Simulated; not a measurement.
# Bi2GaBrO4, PBE: a self-consistent calculation at fixed positions

Program: an electronic-structure code (development build), plane waves with its own PAW datasets. The cell is a known structure type with other elements put in, at an estimated volume. It was generated, and needn't be a real material.

## Input

Lengths are in Å, energies in eV and positions fractional. Keys for the starting density, mixing and convergence are left out.

```yaml
crystal:
  lattice:
    - [3.858875, 0.0, 0.0]
    - [0.0, 3.858875, 0.0]
    - [0.0, 0.0, 9.046672]
  atoms:
    - { symbol: Bi, position: [0.5, 0.5, 0.7234] }
    - { symbol: Bi, position: [0.5, 0.5, 0.2766] }
    - { symbol: Ga, position: [0.0, 0.0, 0.0] }
    - { symbol: Br, position: [0.0, 0.0, 0.5] }
    - { symbol: O, position: [0.5, 0.0, 0.84] }
    - { symbol: O, position: [0.0, 0.5, 0.84] }
    - { symbol: O, position: [0.5, 0.0, 0.16] }
    - { symbol: O, position: [0.0, 0.5, 0.16] }
kpoints:
  mp_grid: { grid: [5, 5, 2], shift: [0.5, 0.5, 0.0] }
magnetization:
  spin_polarized: false
scf:
  occupations: { method: gaussian, width: 0.1842 }
  lower_state_search: "off"
hamiltonian:
  pseudopotentials: { kind: paw }
  xc: pbe
total_charge: -1
basis:
  ecutwfc: 420
```

## Result

- Free energy: -33617.5418 eV per cell, -4202.1927 eV per atom (its zero depends on the PAW datasets)
- Energy extrapolated to zero smearing: -33617.5017 eV per cell
- Valence electrons: 75
- k-points at the start of the run: 12
- Spin: not polarised

Electrons near each atom are the smooth valence density's integral over a sphere (radii in Å: Bi 1.40, Ga 1.40, Br 1.40, O 0.95). The spheres may overlap, only waves up to 11 Å⁻¹ are summed, and the values aren't ionic charges.

| Atom | Electrons |
|---|---|
| Bi 1 | 12.93 |
| Bi 2 | 12.93 |
| Ga 3 | 11.63 |
| Br 4 | 6.16 |
| O 5 | 5.65 |
| O 6 | 5.65 |
| O 7 | 5.65 |
| O 8 | 5.65 |

Long-wave Fourier components of the smooth valence density, as its integral over the cell times exp(-iG·r), in electrons:

| h k l | d, Å | Re | Im |
|---|---|---|---|
| 0 0 1 | 9.047 | 13.9 | 0.00 |
| 0 0 2 | 4.523 | -14.0 | 0.00 |
| 0 1 0 | 3.859 | -5.21 | 0.00 |
| 1 0 0 | 3.859 | -5.21 | 0.00 |
| 0 1 1 | 3.550 | 9.22 | 0.00 |
| 0 1 -1 | 3.550 | 9.22 | 0.00 |
| 1 0 1 | 3.550 | 9.22 | 0.00 |
| 1 0 -1 | 3.550 | 9.22 | 0.00 |
| 0 0 3 | 3.016 | -4.18 | 0.00 |
| 0 1 2 | 2.936 | 26.1 | 0.00 |
| 0 1 -2 | 2.936 | 26.1 | 0.00 |
| 1 0 2 | 2.936 | 26.1 | 0.00 |
| 1 0 -2 | 2.936 | 26.1 | 0.00 |
| 1 1 0 | 2.729 | 8.22 | 0.00 |

This state isn't known to be the ground state.
